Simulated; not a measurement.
# Y2Ga2, a composed functional: a self-consistent calculation at fixed positions

Program: an electronic-structure code (development build), plane waves with its own PAW datasets. The cell is a crystal's, with a point defect. It was generated, and needn't be a real material.

## Input

Lengths are in Å, energies in eV and positions fractional. Keys for the starting density, mixing and convergence are left out.

```yaml
crystal:
  lattice:
    - [3.594766, -0.035431, -3.50364]
    - [0.032258, 3.599968, 0.067688]
    - [3.578229, 0.099946, 3.487103]
  atoms:
    - { symbol: "Y", position: [0.962909, 0.031523, 0.889939] }
    - { symbol: Ga, position: [0.447459, 0.950369, 0.527515] }
    - { symbol: Ga, position: [0.953652, 0.464604, 0.459063] }
    - { symbol: "Y", position: [0.505479, 0.514932, 0.007624] }
kpoints:
  mp_grid: { grid: [2, 3, 2], shift: [0, 0, 0] }
magnetization:
  spin_polarized: false
scf:
  occupations: { method: fermi_dirac, width: 0.0212 }
hamiltonian:
  pseudopotentials: { kind: paw }
  xc:
    exchange: pbe
    correlation: pbe
    exx: { coeff: 0.163, omega: 0.331 }
basis:
  ecutwfc: 420
```

## Result

The hybrid ran on the mesh above. Its free energy and density were then corrected to a 4×5×4 mesh, by adding the change that a PBE run showed between the two meshes.

- Free energy: -15267.1735 eV per cell, -3816.7934 eV per atom (its zero depends on the PAW datasets)
- Valence electrons: 48
- k-points at the start of the run: 8
- Spin: not polarised

Electrons near each atom are the smooth valence density's integral over a sphere (radii in Å: Y 1.40, Ga 1.40). The spheres may overlap, only waves up to 11 Å⁻¹ are summed, and the values aren't ionic charges.

| Atom | Electrons |
|---|---|
| Y 1 | 9.10 |
| Ga 2 | 11.99 |
| Ga 3 | 12.01 |
| Y 4 | 9.01 |

Long-wave Fourier components of the smooth valence density, as its integral over the cell times exp(-iG·r), in electrons:

| h k l | d, Å | Re | Im |
|---|---|---|---|
| 1 0 0 | 5.018 | -0.05 | 1.75 |
| 0 0 1 | 4.992 | -7.59 | 3.88 |
| 0 1 0 | 3.598 | -0.31 | 0.23 |
| 1 0 1 | 3.586 | -1.14 | 1.96 |
| 1 0 -1 | 3.493 | -1.85 | 1.61 |
| 0 1 1 | 2.975 | -1.50 | 6.11 |
| 1 -1 0 | 2.944 | -8.39 | 1.64 |
| 1 1 0 | 2.904 | -5.07 | -10.3 |
| 0 1 -1 | 2.865 | -0.82 | -7.99 |
| 1 1 1 | 2.563 | 20.7 | 11.6 |
| 1 -1 -1 | 2.555 | 24.4 | -0.66 |
| 1 -1 1 | 2.517 | 21.7 | 5.04 |
| 2 0 0 | 2.509 | 21.2 | 11.1 |
| 0 0 2 | 2.496 | 19.4 | 4.86 |

This state isn't known to be the ground state.
